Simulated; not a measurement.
# Ca2F6H6Ga2, r2SCAN: a self-consistent calculation at fixed positions

Program: an electronic-structure code (development build), plane waves with its own PAW datasets. The cell is disordered. It was generated, and needn't be a real material.

## Input

Lengths are in Å, energies in eV and positions fractional. Keys for the starting density, mixing and convergence are left out.

```yaml
crystal:
  lattice:
    - [5.374812, -0.447001, -1.055271]
    - [0.92368, 6.373412, -1.074735]
    - [-0.541022, 0.006899, 5.335695]
  atoms:
    - { symbol: Ca, position: [0.066528, 0.790019, 0.340273] }
    - { symbol: Ca, position: [0.828725, 0.214528, 0.943785] }
    - { symbol: F, position: [0.026968, 0.206707, 0.473056] }
    - { symbol: F, position: [0.360153, 0.167642, 0.623181] }
    - { symbol: F, position: [0.43981, 0.338979, 0.239075] }
    - { symbol: F, position: [0.146461, 0.878915, 0.896184] }
    - { symbol: H, position: [0.683744, 0.713947, 0.471717] }
    - { symbol: H, position: [0.354193, 0.571709, 0.113741] }
    - { symbol: H, position: [0.064522, 0.417336, 0.37171] }
    - { symbol: H, position: [0.682018, 0.576582, 0.143618] }
    - { symbol: Ga, position: [0.561046, 0.782409, 0.817054] }
    - { symbol: Ga, position: [0.538079, 0.001216, 0.301714] }
    - { symbol: H, position: [0.22985, 0.207448, 0.302127] }
    - { symbol: H, position: [0.481515, 0.492988, 0.918611] }
    - { symbol: F, position: [0.744491, 0.366487, 0.489726] }
    - { symbol: F, position: [0.049619, 0.523504, 0.666626] }
kpoints:
  mp_grid: { grid: [4, 3, 4], shift: [0.5, 0.0, 0.5] }
magnetization:
  spin_polarized: false
scf:
  occupations: { method: fermi_dirac }
  lower_state_search: "off"
hamiltonian:
  pseudopotentials: { kind: paw }
  xc: r2scan
basis:
  ecutwfc: 500
```

## Result

- Free energy: -16165.9045 eV per cell, -1010.3690 eV per atom (its zero depends on the PAW datasets)
- Energy extrapolated to zero smearing: -16165.8252 eV per cell
- Valence electrons: 94
- k-points at the start of the run: 24
- Spin: not polarised

Electrons near each atom are the smooth valence density's integral over a sphere (radii in Å: Ca 1.40, F 0.96, H 0.66, Ga 1.40). The spheres may overlap, only waves up to 11 Å⁻¹ are summed, and the values aren't ionic charges.

| Atom | Electrons |
|---|---|
| Ca 1 | 8.34 |
| Ca 2 | 8.25 |
| F 3 | 6.70 |
| F 4 | 6.69 |
| F 5 | 6.64 |
| F 6 | 6.66 |
| H 7 | 0.53 |
| H 8 | 0.50 |
| H 9 | 0.46 |
| H 10 | 0.54 |
| Ga 11 | 11.68 |
| Ga 12 | 11.75 |
| H 13 | 0.47 |
| H 14 | 0.50 |
| F 15 | 6.67 |
| F 16 | 6.63 |

Long-wave Fourier components of the smooth valence density, as its integral over the cell times exp(-iG·r), in electrons:

| h k l | d, Å | Re | Im |
|---|---|---|---|
| 0 1 0 | 6.421 | 9.95 | -5.47 |
| 1 0 0 | 5.255 | -5.56 | 1.03 |
| 0 0 1 | 5.069 | -10.8 | -0.30 |
| 0 1 -1 | 4.324 | 11.6 | 16.6 |
| 1 0 -1 | 4.297 | -5.58 | -2.82 |
| 1 1 0 | 4.153 | -4.83 | -4.85 |
| 1 -1 0 | 3.986 | -13.2 | -2.10 |
| 1 1 -1 | 3.885 | -2.77 | 1.79 |
| 0 1 1 | 3.704 | -3.88 | 6.36 |
| 1 -1 -1 | 3.322 | 11.9 | 7.09 |
| 1 0 1 | 3.226 | -4.80 | 7.35 |
| 0 2 0 | 3.210 | -14.1 | 9.76 |
| 1 -1 1 | 2.973 | -4.85 | 7.08 |
| 0 2 -1 | 2.929 | -7.16 | 11.0 |

This state isn't known to be the ground state.
